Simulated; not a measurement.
# CaMgC2O6, r2SCAN: a self-consistent calculation at fixed positions

Program: an electronic-structure code (development build), plane waves with its own PAW datasets. The cell matches entry 1517797 of the Crystallography Open Database, at 0.981 times its volume per atom.

## Input

Lengths are in Å, energies in eV and positions fractional. Keys for the starting density, mixing and convergence are left out.

```yaml
crystal:
  lattice:
    - [2.382515, 4.126635, 0.0]
    - [-2.382515, 4.126635, 0.0]
    - [0.0, -2.751087, 5.256936]
  atoms:
    - { symbol: Ca, position: [0.5, 0.5, 0.5] }
    - { symbol: Mg, position: [0.0, 0.0, 0.0] }
    - { symbol: C, position: [0.26, 0.26, 0.78] }
    - { symbol: C, position: [0.74, 0.74, 0.22] }
    - { symbol: O, position: [0.51, 0.01, 0.78] }
    - { symbol: O, position: [0.26, 0.51, 0.78] }
    - { symbol: O, position: [0.01, 0.26, 0.78] }
    - { symbol: O, position: [0.49, 0.99, 0.22] }
    - { symbol: O, position: [0.74, 0.49, 0.22] }
    - { symbol: O, position: [0.99, 0.74, 0.22] }
kpoints:
  mp_grid: { grid: [5, 5, 4], shift: [0.0, 0.0, 0.5] }
magnetization:
  spin_polarized: false
scf:
  occupations: { method: fermi_dirac, width: 0.0485 }
  lower_state_search: "off"
hamiltonian:
  pseudopotentials: { kind: paw }
  xc: r2scan
basis:
  ecutwfc: 500
```

## Result

- Free energy: -7668.0671 eV per cell, -766.8067 eV per atom (its zero depends on the PAW datasets)
- Energy extrapolated to zero smearing: -7668.0671 eV per cell
- Valence electrons: 64
- k-points at the start of the run: 50
- Spin: not polarised

Electrons near each atom are the smooth valence density's integral over a sphere (radii in Å: Ca 1.40, Mg 1.40, C 1.06, O 0.95). The spheres may overlap, only waves up to 11 Å⁻¹ are summed, and the values aren't ionic charges.

| Atom | Electrons |
|---|---|
| Ca 1 | 8.56 |
| Mg 2 | 9.22 |
| C 3 | 7.27 |
| C 4 | 7.27 |
| O 5 | 6.20 |
| O 6 | 6.20 |
| O 7 | 6.20 |
| O 8 | 6.20 |
| O 9 | 6.20 |
| O 10 | 6.20 |

Long-wave Fourier components of the smooth valence density, as its integral over the cell times exp(-iG·r), in electrons:

| h k l | d, Å | Re | Im |
|---|---|---|---|
| 0 0 1 | 5.257 | 8.12 | 0.00 |
| 0 1 -1 | 3.656 | -0.54 | 0.00 |
| 1 0 -1 | 3.656 | -0.54 | 0.00 |
| 1 1 0 | 3.656 | -0.54 | 0.00 |
| 0 1 1 | 2.851 | 24.4 | 0.00 |
| 1 0 1 | 2.851 | 24.4 | 0.00 |
| 1 1 -2 | 2.851 | 24.4 | 0.00 |
| 0 0 2 | 2.628 | -14.8 | 0.00 |
| 0 1 -2 | 2.506 | -1.64 | 0.00 |
| 1 0 -2 | 2.506 | -1.64 | 0.00 |
| 1 1 1 | 2.506 | -1.64 | 0.00 |
| 1 -1 0 | 2.382 | 6.17 | 0.00 |
| 1 2 -1 | 2.382 | 6.17 | 0.00 |
| 2 1 -1 | 2.382 | 6.17 | 0.00 |

This state isn't known to be the ground state.
